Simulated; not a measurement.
# Tl3Pt3, LDA: a self-consistent calculation at fixed positions

Program: an electronic-structure code (development build), plane waves with its own PAW datasets. The cell matches entry 1523143 of the Crystallography Open Database, at 1.043 times its volume per atom.

## Input

Lengths are in Å, energies in eV and positions fractional. Keys for the starting density, mixing and convergence are left out.

```yaml
crystal:
  lattice:
    - [2.841906, 4.922323, 0.0]
    - [-2.841906, 4.922323, 0.0]
    - [0.0, 0.0, 4.704229]
  atoms:
    - { symbol: Tl, position: [0.5, 0.5, 0.0] }
    - { symbol: Tl, position: [0.5, 0.0, 0.0] }
    - { symbol: Tl, position: [0.0, 0.5, 0.0] }
    - { symbol: Pt, position: [0.0, 0.0, 0.0] }
    - { symbol: Pt, position: [0.3333, 0.3334, 0.5] }
    - { symbol: Pt, position: [0.6666, 0.6667, 0.5] }
kpoints:
  mp_grid: { grid: [4, 4, 4], shift: [0.0, 0.0, 0.5] }
magnetization:
  spin_polarized: false
scf:
  occupations: { method: fermi_dirac }
  lower_state_search: "off"
hamiltonian:
  pseudopotentials: { kind: paw }
  xc: lda
basis:
  ecutwfc: 420
```

## Result

- Free energy: -70170.5808 eV per cell, -11695.0968 eV per atom (its zero depends on the PAW datasets)
- Energy extrapolated to zero smearing: -70170.5298 eV per cell
- Valence electrons: 93
- k-points at the start of the run: 14
- Spin: not polarised

Electrons near each atom are the smooth valence density's integral over a sphere (radii in Å: Tl 1.40, Pt 1.40). The spheres may overlap, only waves up to 11 Å⁻¹ are summed, and the values aren't ionic charges.

| Atom | Electrons |
|---|---|
| Tl 1 | 11.54 |
| Tl 2 | 11.54 |
| Tl 3 | 11.54 |
| Pt 4 | 16.86 |
| Pt 5 | 16.83 |
| Pt 6 | 16.83 |

Long-wave Fourier components of the smooth valence density, as its integral over the cell times exp(-iG·r), in electrons:

| h k l | d, Å | Re | Im |
|---|---|---|---|
| 0 1 0 | 4.922 | -9.88 | 0.00 |
| 1 0 0 | 4.922 | -9.88 | 0.00 |
| 1 1 0 | 4.922 | -9.87 | 0.00 |
| 0 0 1 | 4.704 | 14.5 | 0.00 |
| 0 1 1 | 3.401 | 16.3 | 0.00 |
| 0 1 -1 | 3.401 | 16.3 | 0.00 |
| 1 0 1 | 3.401 | 16.3 | 0.00 |
| 1 0 -1 | 3.401 | 16.3 | 0.00 |
| 1 1 1 | 3.401 | 16.3 | 0.00 |
| 1 1 -1 | 3.401 | 16.3 | 0.00 |
| 1 -1 0 | 2.842 | 24.5 | 0.01 |
| 1 2 0 | 2.842 | 24.5 | -0.01 |
| 2 1 0 | 2.842 | 24.5 | 0.01 |
| 0 2 0 | 2.461 | 16.1 | 0.01 |

This state isn't known to be the ground state.
